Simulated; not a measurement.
# Ag2O2Be2La2, PBE: a self-consistent calculation at fixed positions

Program: an electronic-structure code (development build), plane waves with its own PAW datasets. The cell is a known structure type with other elements put in, then strained and with its atoms displaced. It was generated, and needn't be a real material.

## Input

Lengths are in Å, energies in eV and positions fractional. Keys for the starting density, mixing and convergence are left out.

```yaml
crystal:
  lattice:
    - [3.780968, -0.047946, -0.084867]
    - [-0.047946, 3.723877, 0.022231]
    - [-0.18941, 0.049617, 8.850912]
  atoms:
    - { symbol: Ag, position: [0.72305, 0.251264, 0.501835] }
    - { symbol: Ag, position: [0.268629, 0.730515, 0.499849] }
    - { symbol: O, position: [0.759943, 0.255202, 0.997332] }
    - { symbol: O, position: [0.244491, 0.762403, 0.012617] }
    - { symbol: Be, position: [0.254484, 0.23428, 0.684417] }
    - { symbol: Be, position: [0.758856, 0.744463, 0.302897] }
    - { symbol: La, position: [0.256511, 0.253936, 0.131343] }
    - { symbol: La, position: [0.748934, 0.756308, 0.864367] }
kpoints:
  mp_grid: { grid: [5, 5, 2], shift: [0.5, 0.0, 0.5] }
magnetization:
  spin_polarized: false
scf:
  occupations: { method: fermi_dirac }
  lower_state_search: "off"
hamiltonian:
  pseudopotentials: { kind: paw }
  xc: pbe
basis:
  ecutwfc: 420
```

## Result

- Free energy: -29003.8338 eV per cell, -3625.4792 eV per atom (its zero depends on the PAW datasets)
- Energy extrapolated to zero smearing: -29003.7833 eV per cell
- Valence electrons: 76
- k-points at the start of the run: 25
- Spin: not polarised

Electrons near each atom are the smooth valence density's integral over a sphere (radii in Å: Ag 1.40, O 0.95, Be 1.31, La 1.40). The spheres may overlap, only waves up to 11 Å⁻¹ are summed, and the values aren't ionic charges.

| Atom | Electrons |
|---|---|
| Ag 1 | 18.31 |
| Ag 2 | 18.31 |
| O 3 | 5.85 |
| O 4 | 5.86 |
| Be 5 | 1.79 |
| Be 6 | 1.67 |
| La 7 | 8.72 |
| La 8 | 8.57 |

Long-wave Fourier components of the smooth valence density, as its integral over the cell times exp(-iG·r), in electrons:

| h k l | d, Å | Re | Im |
|---|---|---|---|
| 0 0 1 | 8.844 | -12.8 | -0.05 |
| 0 0 2 | 4.422 | 38.5 | -1.20 |
| 1 0 0 | 3.777 | -3.90 | -0.17 |
| 0 1 0 | 3.723 | -1.51 | -0.18 |
| 1 0 -1 | 3.530 | 11.2 | 0.03 |
| 0 1 1 | 3.445 | -3.41 | 0.32 |
| 1 0 1 | 3.420 | -2.44 | 0.08 |
| 0 1 -1 | 3.418 | 7.45 | -0.29 |
| 0 0 3 | 2.948 | -21.5 | -0.59 |
| 1 0 -2 | 2.936 | 5.94 | -0.48 |
| 0 1 2 | 2.863 | -8.95 | -0.23 |
| 0 1 -2 | 2.833 | 5.94 | -0.51 |
| 1 0 2 | 2.812 | -11.3 | -0.07 |
| 1 -1 0 | 2.686 | -23.5 | 0.36 |

This state isn't known to be the ground state.
